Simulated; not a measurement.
# Cl4Os, r2SCAN: a self-consistent calculation at fixed positions

Program: an electronic-structure code (development build), plane waves with its own PAW datasets. The cell is disordered. It was generated, and needn't be a real material.

## Input

Lengths are in Å, energies in eV and positions fractional. Keys for the starting density, mixing and convergence are left out.

```yaml
crystal:
  lattice:
    - [5.26055, 0.25517, 1.411194]
    - [0.144946, 4.388982, 0.501861]
    - [-0.716348, -0.058806, 5.208714]
  atoms:
    - { symbol: Cl, position: [0.46584, 0.559485, 0.05975] }
    - { symbol: Cl, position: [0.026047, 0.516055, 0.840706] }
    - { symbol: Os, position: [0.228725, 0.035149, 0.44649] }
    - { symbol: Cl, position: [0.685541, 0.381194, 0.515845] }
    - { symbol: Cl, position: [0.787669, 0.017729, 0.096277] }
kpoints:
  mp_grid: { grid: [4, 4, 4], shift: [0.5, 0.5, 0.0] }
magnetization:
  spin_polarized: false
scf:
  occupations: { method: methfessel_paxton, width: 0.1004 }
  lower_state_search: "off"
hamiltonian:
  pseudopotentials: { kind: paw }
  xc: r2scan
basis:
  ecutwfc: 500
```

## Result

- Free energy: -15723.6338 eV per cell, -3144.7268 eV per atom (its zero depends on the PAW datasets)
- Energy extrapolated to zero smearing: -15723.6330 eV per cell
- Valence electrons: 44
- k-points at the start of the run: 32
- Spin: not polarised

Electrons near each atom are the smooth valence density's integral over a sphere (radii in Å: Cl 1.28, Os 1.40). The spheres may overlap, only waves up to 11 Å⁻¹ are summed, and the values aren't ionic charges.

| Atom | Electrons |
|---|---|
| Cl 1 | 5.99 |
| Cl 2 | 5.96 |
| Os 3 | 13.89 |
| Cl 4 | 5.99 |
| Cl 5 | 6.02 |

Long-wave Fourier components of the smooth valence density, as its integral over the cell times exp(-iG·r), in electrons:

| h k l | d, Å | Re | Im |
|---|---|---|---|
| 1 0 0 | 5.385 | 0.89 | -4.33 |
| 0 0 1 | 5.199 | -4.91 | -4.20 |
| 0 1 0 | 4.379 | 3.21 | -4.19 |
| 1 0 1 | 3.976 | -1.64 | 12.8 |
| 1 1 0 | 3.570 | 4.53 | -7.59 |
| 1 0 -1 | 3.542 | 0.73 | 4.16 |
| 0 1 1 | 3.498 | -9.22 | -1.81 |
| 1 -1 0 | 3.247 | 1.96 | -6.42 |
| 0 1 -1 | 3.217 | -7.71 | 13.0 |
| 1 1 1 | 3.166 | -2.08 | 8.78 |
| 1 -1 1 | 2.762 | -0.80 | 9.53 |
| 1 1 -1 | 2.762 | 1.84 | 14.8 |
| 1 -1 -1 | 2.746 | -0.57 | 18.8 |
| 2 0 0 | 2.692 | -7.08 | -2.62 |

This state isn't known to be the ground state.
